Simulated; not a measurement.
# O10Br4Pb2, r2SCAN: a self-consistent calculation at fixed positions

Program: an electronic-structure code (development build), plane waves with its own PAW datasets. The cell is a known structure type with other elements put in, at an estimated volume. It was generated, and needn't be a real material.

## Input

Lengths are in Å, energies in eV and positions fractional. Keys for the starting density, mixing and convergence are left out.

```yaml
crystal:
  lattice:
    - [0.0, 6.025971, 0.0]
    - [7.477136, -3.012985, 0.0]
    - [3.24417, 0.0, -6.853806]
  atoms:
    - { symbol: O, position: [0.0894, 0.7046, 0.7757] }
    - { symbol: O, position: [0.3848, 0.2954, 0.2243] }
    - { symbol: O, position: [0.9106, 0.2954, 0.2243] }
    - { symbol: O, position: [0.6152, 0.7046, 0.7757] }
    - { symbol: Br, position: [0.1438, 0.2876, 0.8854] }
    - { symbol: Br, position: [0.8562, 0.7124, 0.1146] }
    - { symbol: Br, position: [0.5203, 0.0406, 0.7308] }
    - { symbol: Br, position: [0.4797, 0.9594, 0.2692] }
    - { symbol: Pb, position: [0.8298, 0.6596, 0.6615] }
    - { symbol: Pb, position: [0.1702, 0.3404, 0.3385] }
    - { symbol: O, position: [0.254, 0.0, 0.0] }
    - { symbol: O, position: [0.746, 0.0, 0.0] }
    - { symbol: O, position: [0.0911, 0.1822, 0.5934] }
    - { symbol: O, position: [0.9089, 0.8178, 0.4066] }
    - { symbol: O, position: [0.7039, 0.4078, 0.7013] }
    - { symbol: O, position: [0.2961, 0.5922, 0.2987] }
kpoints:
  mp_grid: { grid: [3, 3, 3], shift: [0.0, 0.5, 0.5] }
magnetization:
  spin_polarized: false
scf:
  occupations: { method: fermi_dirac }
  lower_state_search: "off"
hamiltonian:
  pseudopotentials: { kind: paw }
  xc: r2scan
basis:
  ecutwfc: 500
```

## Result

- Free energy: -40647.2261 eV per cell, -2540.4516 eV per atom (its zero depends on the PAW datasets)
- Energy extrapolated to zero smearing: -40646.8911 eV per cell
- Valence electrons: 116
- k-points at the start of the run: 10
- Spin: not polarised

Electrons near each atom are the smooth valence density's integral over a sphere (radii in Å: O 0.95, Br 1.40, Pb 1.40). The spheres may overlap, only waves up to 11 Å⁻¹ are summed, and the values aren't ionic charges.

| Atom | Electrons |
|---|---|
| O 1 | 5.62 |
| O 2 | 5.62 |
| O 3 | 5.62 |
| O 4 | 5.62 |
| Br 5 | 5.55 |
| Br 6 | 5.55 |
| Br 7 | 5.55 |
| Br 8 | 5.55 |
| Pb 9 | 14.06 |
| Pb 10 | 14.06 |
| O 11 | 5.19 |
| O 12 | 5.19 |
| O 13 | 5.63 |
| O 14 | 5.63 |
| O 15 | 5.64 |
| O 16 | 5.64 |

Long-wave Fourier components of the smooth valence density, as its integral over the cell times exp(-iG·r), in electrons:

| h k l | d, Å | Re | Im |
|---|---|---|---|
| 0 0 1 | 6.854 | -3.30 | 0.00 |
| 0 1 0 | 6.758 | -4.48 | 0.00 |
| 0 1 1 | 6.362 | -4.20 | 0.00 |
| 1 0 0 | 5.504 | 13.7 | 0.00 |
| 1 -1 0 | 5.504 | 13.7 | 0.00 |
| 1 0 1 | 4.711 | -26.0 | 0.00 |
| 1 -1 -1 | 4.711 | -26.0 | 0.00 |
| 0 1 -1 | 4.027 | 26.0 | 0.00 |
| 1 0 -1 | 3.967 | 11.8 | 0.00 |
| 1 -1 1 | 3.967 | 11.8 | 0.00 |
| 0 1 2 | 3.777 | 22.9 | 0.00 |
| 1 1 1 | 3.769 | 14.9 | 0.00 |
| 1 -2 -1 | 3.769 | 14.9 | 0.00 |
| 0 2 1 | 3.729 | 30.3 | 0.00 |

This state isn't known to be the ground state.
